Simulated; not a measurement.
# Ag4Cr2Se4Cu2S2, a composed functional: a self-consistent calculation at fixed positions

Program: an electronic-structure code (development build), plane waves with its own PAW datasets. The cell is a stack of two films. It was generated, and needn't be a real material.

## Input

Lengths are in Å, energies in eV and positions fractional. Keys for the starting density, mixing and convergence are left out.

```yaml
crystal:
  lattice:
    - [8.174872, -0.119241, 0.041581]
    - [-0.903072, 3.770944, 0.051998]
    - [0.051662, 0.154286, 10.161092]
  atoms:
    - { symbol: Ag, position: [0.673178, 0.064971, 0.162247], spin: 0.0 }
    - { symbol: Ag, position: [0.628195, 0.380281, 0.462819], spin: 0.0 }
    - { symbol: Cr, position: [0.260103, 0.643116, 0.120965], spin: 3.0 }
    - { symbol: Cr, position: [0.158432, 0.213332, 0.394477], spin: -3.0 }
    - { symbol: Se, position: [0.031511, 0.106985, 0.192062], spin: 0.0 }
    - { symbol: Se, position: [0.001345, 0.583685, 0.479875], spin: 0.0 }
    - { symbol: Se, position: [0.437512, 0.278047, 0.063005], spin: 0.0 }
    - { symbol: Se, position: [0.388306, 0.844076, 0.353934], spin: 0.0 }
    - { symbol: Cu, position: [0.64692, 0.335933, 0.894867], spin: 1.0 }
    - { symbol: Cu, position: [0.081001, 0.317717, 0.758483], spin: -1.0 }
    - { symbol: Ag, position: [0.759081, 0.006683, 0.678814], spin: 0.0 }
    - { symbol: Ag, position: [0.359346, 0.809491, 0.862689], spin: 0.0 }
    - { symbol: S, position: [0.506383, 0.178389, 0.679308], spin: 0.0 }
    - { symbol: S, position: [0.977641, 0.789491, 0.637419], spin: 0.0 }
kpoints:
  mp_grid: { grid: [3, 5, 2], shift: [0.0, 0.5, 0.0] }
magnetization:
  spin_polarized: true
scf:
  occupations: { method: gaussian, width: 0.0248 }
hamiltonian:
  pseudopotentials: { kind: paw }
  xc: { exchange: pbe, correlation: lda }
basis:
  ecutwfc: 420
```

## Result

- Free energy: -74557.9854 eV per cell, -5325.5704 eV per atom (its zero depends on the PAW datasets)
- Energy extrapolated to zero smearing: -74557.9846 eV per cell
- Valence electrons: 218
- k-points at the start of the run: 16
- Spin: collinear

Electrons near each atom are the smooth valence density's integral over a sphere (radii in Å: Ag 1.40, Cr 1.40, Se 1.40, Cu 1.40, S 1.32). The spheres may overlap, only waves up to 11 Å⁻¹ are summed, and the values aren't ionic charges. The spin moments are the program's own, from other spheres that don't overlap.

| Atom | Electrons | Spin moment, μB |
|---|---|---|
| Ag 1 | 17.94 | 0.01 |
| Ag 2 | 18.00 | 0.00 |
| Cr 3 | 13.22 | 2.85 |
| Cr 4 | 13.36 | -2.68 |
| Se 5 | 15.12 | -0.02 |
| Se 6 | 15.82 | 0.03 |
| Se 7 | 15.29 | -0.03 |
| Se 8 | 15.05 | 0.04 |
| Cu 9 | 18.32 | 0.00 |
| Cu 10 | 18.25 | 0.01 |
| Ag 11 | 18.33 | 0.00 |
| Ag 12 | 18.05 | 0.01 |
| S 13 | 5.46 | -0.02 |
| S 14 | 6.22 | 0.00 |

Long-wave Fourier components of the smooth valence density, as its integral over the cell times exp(-iG·r), in electrons:

| h k l | d, Å | Re | Im |
|---|---|---|---|
| 0 0 1 | 10.157 | -0.41 | -2.32 |
| 1 0 0 | 7.921 | -15.4 | -3.39 |
| 1 0 1 | 6.299 | -47.1 | -5.69 |
| 1 0 -1 | 6.195 | -11.8 | -16.3 |
| 0 0 2 | 5.079 | -9.41 | 4.10 |
| 1 0 2 | 4.309 | -1.00 | -12.5 |
| 1 0 -2 | 4.242 | -41.9 | 21.9 |
| 2 0 0 | 3.961 | 5.01 | -31.5 |
| 1 -1 0 | 3.775 | -32.5 | 11.5 |
| 0 1 0 | 3.756 | 9.66 | -36.1 |
| 2 0 1 | 3.712 | -11.3 | 6.94 |
| 2 0 -1 | 3.669 | -11.7 | 14.4 |
| 1 -1 -1 | 3.564 | -2.20 | 12.7 |
| 0 1 1 | 3.558 | 9.99 | -19.3 |

This state isn't known to be the ground state.
